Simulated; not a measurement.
# S12P4Tl4, PBE: a self-consistent calculation at fixed positions

Program: an electronic-structure code (development build), plane waves with its own PAW datasets. The cell is a slab in vacuum. It was generated, and needn't be a real material.

## Input

Lengths are in Å, energies in eV and positions fractional. Keys for the starting density, mixing and convergence are left out.

```yaml
crystal:
  lattice:
    - [6.910278, 0.0, 0.0]
    - [-3.355652, -5.946571, 0.0]
    - [0.0, 0.0, 20.948777]
  atoms:
    - { symbol: S, position: [0.203119, 0.883197, 0.236272] }
    - { symbol: S, position: [0.104733, 0.321355, 0.516541] }
    - { symbol: S, position: [0.677036, 0.570172, 0.053735] }
    - { symbol: S, position: [0.547881, 0.033695, 0.33587] }
    - { symbol: P, position: [0.316549, 0.393756, 0.03816] }
    - { symbol: P, position: [0.177561, 0.859517, 0.329218] }
    - { symbol: P, position: [0.555929, 0.033596, 0.23947] }
    - { symbol: P, position: [0.406802, 0.483777, 0.530597] }
    - { symbol: Tl, position: [0.713936, 0.098168, 0.069981] }
    - { symbol: Tl, position: [0.594609, 0.555742, 0.361744] }
    - { symbol: Tl, position: [0.208982, 0.345759, 0.21032] }
    - { symbol: Tl, position: [0.052168, 0.819922, 0.510094] }
    - { symbol: S, position: [0.171411, 0.617676, 0.07886] }
    - { symbol: S, position: [0.028927, 0.00351, 0.364145] }
    - { symbol: S, position: [0.192008, 0.129243, 0.080413] }
    - { symbol: S, position: [0.068592, 0.512503, 0.367981] }
    - { symbol: S, position: [0.710076, 0.879382, 0.208482] }
    - { symbol: S, position: [0.569904, 0.301936, 0.489462] }
    - { symbol: S, position: [0.697199, 0.330045, 0.197628] }
    - { symbol: S, position: [0.533093, 0.75566, 0.483628] }
kpoints:
  mp_grid: { grid: [3, 3, 1], shift: [0.5, 0.0, 0.0] }
magnetization:
  spin_polarized: false
scf:
  occupations: { method: fermi_dirac }
  lower_state_search: "off"
hamiltonian:
  pseudopotentials: { kind: paw }
  xc: pbe
basis:
  ecutwfc: 420
```

## Result

- Free energy: -59624.1473 eV per cell, -2981.2074 eV per atom (its zero depends on the PAW datasets)
- Energy extrapolated to zero smearing: -59624.0317 eV per cell
- Valence electrons: 144
- k-points at the start of the run: 5
- Spin: not polarised

Electrons near each atom are the smooth valence density's integral over a sphere (radii in Å: S 1.32, P 1.39, Tl 1.40). The spheres may overlap, only waves up to 11 Å⁻¹ are summed, and the values aren't ionic charges.

| Atom | Electrons |
|---|---|
| S 1 | 5.68 |
| S 2 | 5.56 |
| S 3 | 5.13 |
| S 4 | 5.53 |
| P 5 | 5.10 |
| P 6 | 5.61 |
| P 7 | 5.87 |
| P 8 | 5.59 |
| Tl 9 | 11.12 |
| Tl 10 | 11.13 |
| Tl 11 | 11.12 |
| Tl 12 | 11.10 |
| S 13 | 5.06 |
| S 14 | 5.55 |
| S 15 | 5.64 |
| S 16 | 5.14 |
| S 17 | 5.48 |
| S 18 | 5.17 |
| S 19 | 5.45 |
| S 20 | 5.52 |

Long-wave Fourier components of the smooth valence density, as its integral over the cell times exp(-iG·r), in electrons:

| h k l | d, Å | Re | Im |
|---|---|---|---|
| 0 0 1 | 20.949 | -17.0 | -75.2 |
| 0 0 2 | 10.474 | 16.8 | -8.67 |
| 0 0 3 | 6.983 | -10.6 | -13.0 |
| 1 0 0 | 6.018 | -5.25 | -5.91 |
| 0 1 0 | 5.947 | -2.43 | -3.05 |
| 1 -1 0 | 5.931 | 9.33 | 1.69 |
| 1 0 1 | 5.784 | -4.61 | 12.6 |
| 1 0 -1 | 5.784 | -1.31 | 0.71 |
| 0 1 1 | 5.721 | 0.68 | -19.5 |
| 0 1 -1 | 5.721 | 10.2 | -14.0 |
| 1 -1 1 | 5.707 | -5.67 | 12.3 |
| 1 -1 -1 | 5.707 | -12.1 | 14.1 |
| 0 0 4 | 5.237 | 16.7 | -22.5 |
| 1 0 2 | 5.218 | 0.95 | -1.45 |

This state isn't known to be the ground state.
